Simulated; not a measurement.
# Rb6Sb2, r2SCAN: a self-consistent calculation at fixed positions

Program: an electronic-structure code (development build), plane waves with its own PAW datasets. The cell is a known structure type with other elements put in, at an estimated volume. It was generated, and needn't be a real material.

## Input

Lengths are in Å, energies in eV and positions fractional. Keys for the starting density, mixing and convergence are left out.

```yaml
crystal:
  lattice:
    - [4.104281, 6.466173, 0.0]
    - [4.104281, -6.466173, 0.0]
    - [0.0, 0.0, -5.718762]
  atoms:
    - { symbol: Rb, position: [0.3079, 0.1179, 0.75] }
    - { symbol: Rb, position: [0.6921, 0.8821, 0.25] }
    - { symbol: Rb, position: [0.1179, 0.3079, 0.25] }
    - { symbol: Rb, position: [0.8821, 0.6921, 0.75] }
    - { symbol: Rb, position: [0.8249, 0.1751, 0.75] }
    - { symbol: Rb, position: [0.1751, 0.8249, 0.25] }
    - { symbol: Sb, position: [0.3679, 0.6321, 0.75] }
    - { symbol: Sb, position: [0.6321, 0.3679, 0.25] }
kpoints:
  mp_grid: { grid: [3, 3, 3], shift: [0.0, 0.0, 0.0] }
magnetization:
  spin_polarized: false
scf:
  occupations: { method: fermi_dirac }
  lower_state_search: "off"
hamiltonian:
  pseudopotentials: { kind: paw }
  xc: r2scan
basis:
  ecutwfc: 500
```

## Result

- Free energy: -32667.1805 eV per cell, -4083.3976 eV per atom (its zero depends on the PAW datasets)
- Energy extrapolated to zero smearing: -32667.1113 eV per cell
- Valence electrons: 84
- k-points at the start of the run: 8
- Spin: not polarised

Electrons near each atom are the smooth valence density's integral over a sphere (radii in Å: Rb 1.40, Sb 1.40). The spheres may overlap, only waves up to 11 Å⁻¹ are summed, and the values aren't ionic charges.

| Atom | Electrons |
|---|---|
| Rb 1 | 7.49 |
| Rb 2 | 7.49 |
| Rb 3 | 7.49 |
| Rb 4 | 7.49 |
| Rb 5 | 7.49 |
| Rb 6 | 7.49 |
| Sb 7 | 13.09 |
| Sb 8 | 13.09 |

Long-wave Fourier components of the smooth valence density, as the integral over the cell of the density times exp(-iG·r), in electrons:

| h k l | d, Å | Re | Im |
|---|---|---|---|
| 1 0 0 | 6.930 | -6.20 | 0.00 |
| 0 1 0 | 6.930 | -6.20 | 0.00 |
| 1 -1 0 | 6.466 | -0.47 | 0.00 |
| 0 1 1 | 4.411 | -9.79 | 0.00 |
| 0 1 -1 | 4.411 | 9.79 | 0.00 |
| 1 0 1 | 4.411 | 9.79 | 0.00 |
| 1 0 -1 | 4.411 | -9.79 | 0.00 |
| 1 -1 1 | 4.284 | -10.6 | 0.00 |
| 1 -1 -1 | 4.284 | 10.6 | 0.00 |
| 1 1 0 | 4.104 | 13.4 | 0.00 |
| 2 -1 0 | 3.817 | 5.32 | 0.00 |
| 1 -2 0 | 3.817 | 5.32 | 0.00 |
| 2 0 0 | 3.465 | -14.1 | 0.00 |
| 0 2 0 | 3.465 | -14.1 | 0.00 |

This state isn't known to be the ground state.
